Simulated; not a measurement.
# Pt2Au2In8, PBEsol: a self-consistent calculation at fixed positions

Program: an electronic-structure code (development build), plane waves with its own PAW datasets. The cell is a known structure type with other elements put in, then strained and with its atoms displaced. It was generated, and needn't be a real material.

## Input

Lengths are in Å, energies in eV and positions fractional. Keys for the starting density, mixing and convergence are left out.

```yaml
crystal:
  lattice:
    - [4.389459, 0.003394, -0.038748]
    - [2.188452, -8.285525, -0.159494]
    - [0.063454, -0.124066, -7.324903]
  atoms:
    - { symbol: Pt, position: [0.377603, 0.252542, 0.751757] }
    - { symbol: Pt, position: [0.633101, 0.745229, 0.235855] }
    - { symbol: Au, position: [0.725167, 0.555671, 0.746303] }
    - { symbol: Au, position: [0.281625, 0.44662, 0.248871] }
    - { symbol: In, position: [0.180888, 0.646179, 0.946871] }
    - { symbol: In, position: [0.820875, 0.353793, 0.443854] }
    - { symbol: In, position: [0.814722, 0.352992, 0.060341] }
    - { symbol: In, position: [0.177384, 0.636602, 0.552143] }
    - { symbol: In, position: [0.571185, 0.876936, 0.742165] }
    - { symbol: In, position: [0.428247, 0.130815, 0.249124] }
    - { symbol: In, position: [0.005169, 0.99964, 0.997999] }
    - { symbol: In, position: [0.00364, 0.005732, 0.502257] }
kpoints:
  mp_grid: { grid: [4, 2, 3], shift: [0.5, 0.0, 0.0] }
magnetization:
  spin_polarized: false
scf:
  occupations: { method: fermi_dirac }
  lower_state_search: "off"
hamiltonian:
  pseudopotentials: { kind: paw }
  xc: pbesol
basis:
  ecutwfc: 420
```

## Result

- Free energy: -94982.7632 eV per cell, -7915.2303 eV per atom (its zero depends on the PAW datasets)
- Energy extrapolated to zero smearing: -94982.6788 eV per cell
- Valence electrons: 178
- k-points at the start of the run: 12
- Spin: not polarised

Electrons near each atom are the smooth valence density's integral over a sphere (radii in Å: Pt 1.40, Au 1.40, In 1.40). The spheres may overlap, only waves up to 11 Å⁻¹ are summed, and the values aren't ionic charges.

| Atom | Electrons |
|---|---|
| Pt 1 | 16.65 |
| Pt 2 | 16.65 |
| Au 3 | 18.03 |
| Au 4 | 18.08 |
| In 5 | 11.53 |
| In 6 | 11.56 |
| In 7 | 11.56 |
| In 8 | 11.54 |
| In 9 | 11.49 |
| In 10 | 11.51 |
| In 11 | 11.40 |
| In 12 | 11.44 |

Long-wave Fourier components of the smooth valence density, as its integral over the cell times exp(-iG·r), in electrons:

| h k l | d, Å | Re | Im |
|---|---|---|---|
| 0 1 0 | 8.284 | -23.1 | -1.06 |
| 0 0 1 | 7.321 | 0.72 | -0.41 |
| 0 1 1 | 5.580 | -6.61 | 2.66 |
| 0 1 -1 | 5.396 | 7.40 | 0.25 |
| 1 0 0 | 4.245 | -6.42 | 0.36 |
| 1 1 0 | 4.240 | -5.91 | 0.64 |
| 0 2 0 | 4.142 | 4.47 | -1.59 |
| 1 1 1 | 3.711 | 4.43 | -0.69 |
| 1 0 1 | 3.685 | -6.16 | 0.05 |
| 0 0 2 | 3.660 | -25.5 | -4.05 |
| 1 0 -1 | 3.659 | 4.18 | 0.02 |
| 0 2 1 | 3.658 | 7.70 | 1.81 |
| 1 1 -1 | 3.629 | -3.60 | 0.82 |
| 0 2 -1 | 3.554 | -12.4 | -0.76 |

This state isn't known to be the ground state.
